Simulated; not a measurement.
# YCl6LiCs2, r2SCAN: a self-consistent calculation at fixed positions

Program: an electronic-structure code (development build), plane waves with its own PAW datasets. The cell matches entry 4344486 of the Crystallography Open Database, at 0.971 times its volume per atom.

## Input

Lengths are in Å, energies in eV and positions fractional. Keys for the starting density, mixing and convergence are left out.

```yaml
crystal:
  lattice:
    - [0.0, 5.19133, 5.19133]
    - [5.19133, 0.0, 5.19133]
    - [5.19133, 5.19133, 0.0]
  atoms:
    - { symbol: "Y", position: [0.0, 0.0, 0.0] }
    - { symbol: Cl, position: [0.74954, 0.25046, 0.25046] }
    - { symbol: Cl, position: [0.25046, 0.74954, 0.25046] }
    - { symbol: Cl, position: [0.25046, 0.74954, 0.74954] }
    - { symbol: Cl, position: [0.74954, 0.25046, 0.74954] }
    - { symbol: Cl, position: [0.25046, 0.25046, 0.74954] }
    - { symbol: Cl, position: [0.74954, 0.74954, 0.25046] }
    - { symbol: Li, position: [0.5, 0.5, 0.5] }
    - { symbol: Cs, position: [0.25, 0.25, 0.25] }
    - { symbol: Cs, position: [0.75, 0.75, 0.75] }
kpoints:
  mp_grid: { grid: [3, 3, 3], shift: [0.0, 0.0, 0.0] }
magnetization:
  spin_polarized: false
scf:
  occupations: { method: fermi_dirac }
  lower_state_search: "off"
hamiltonian:
  pseudopotentials: { kind: paw }
  xc: r2scan
basis:
  ecutwfc: 500
```

## Result

- Free energy: -21962.4274 eV per cell, -2196.2427 eV per atom (its zero depends on the PAW datasets)
- Energy extrapolated to zero smearing: -21962.4274 eV per cell
- Valence electrons: 74
- k-points at the start of the run: 4
- Spin: not polarised

Electrons near each atom are the smooth valence density's integral over a sphere (radii in Å: Y 1.40, Cl 1.28, Li 1.40, Cs 1.40). The spheres may overlap, only waves up to 11 Å⁻¹ are summed, and the values aren't ionic charges.

| Atom | Electrons |
|---|---|
| Y 1 | 8.85 |
| Cl 2 | 6.28 |
| Cl 3 | 6.28 |
| Cl 4 | 6.28 |
| Cl 5 | 6.28 |
| Cl 6 | 6.28 |
| Cl 7 | 6.28 |
| Li 8 | 2.54 |
| Cs 9 | 6.68 |
| Cs 10 | 6.68 |

Long-wave Fourier components of the smooth valence density, as its integral over the cell times exp(-iG·r), in electrons:

| h k l | d, Å | Re | Im |
|---|---|---|---|
| 0 0 1 | 5.994 | 6.06 | 0.00 |
| 0 1 0 | 5.994 | 6.06 | 0.00 |
| 1 0 0 | 5.994 | 6.06 | 0.00 |
| 1 1 1 | 5.994 | 6.06 | 0.00 |
| 0 1 1 | 5.191 | 9.69 | 0.00 |
| 1 0 1 | 5.191 | 9.69 | 0.00 |
| 1 1 0 | 5.191 | 9.69 | 0.00 |
| 0 1 -1 | 3.671 | 7.61 | 0.00 |
| 1 0 -1 | 3.671 | 7.61 | 0.00 |
| 1 1 2 | 3.671 | 7.61 | 0.00 |
| 1 2 1 | 3.671 | 7.61 | 0.00 |
| 1 -1 0 | 3.671 | 7.61 | 0.00 |
| 2 1 1 | 3.671 | 7.61 | 0.00 |
| 0 1 2 | 3.131 | 3.63 | 0.00 |

This state isn't known to be the ground state.
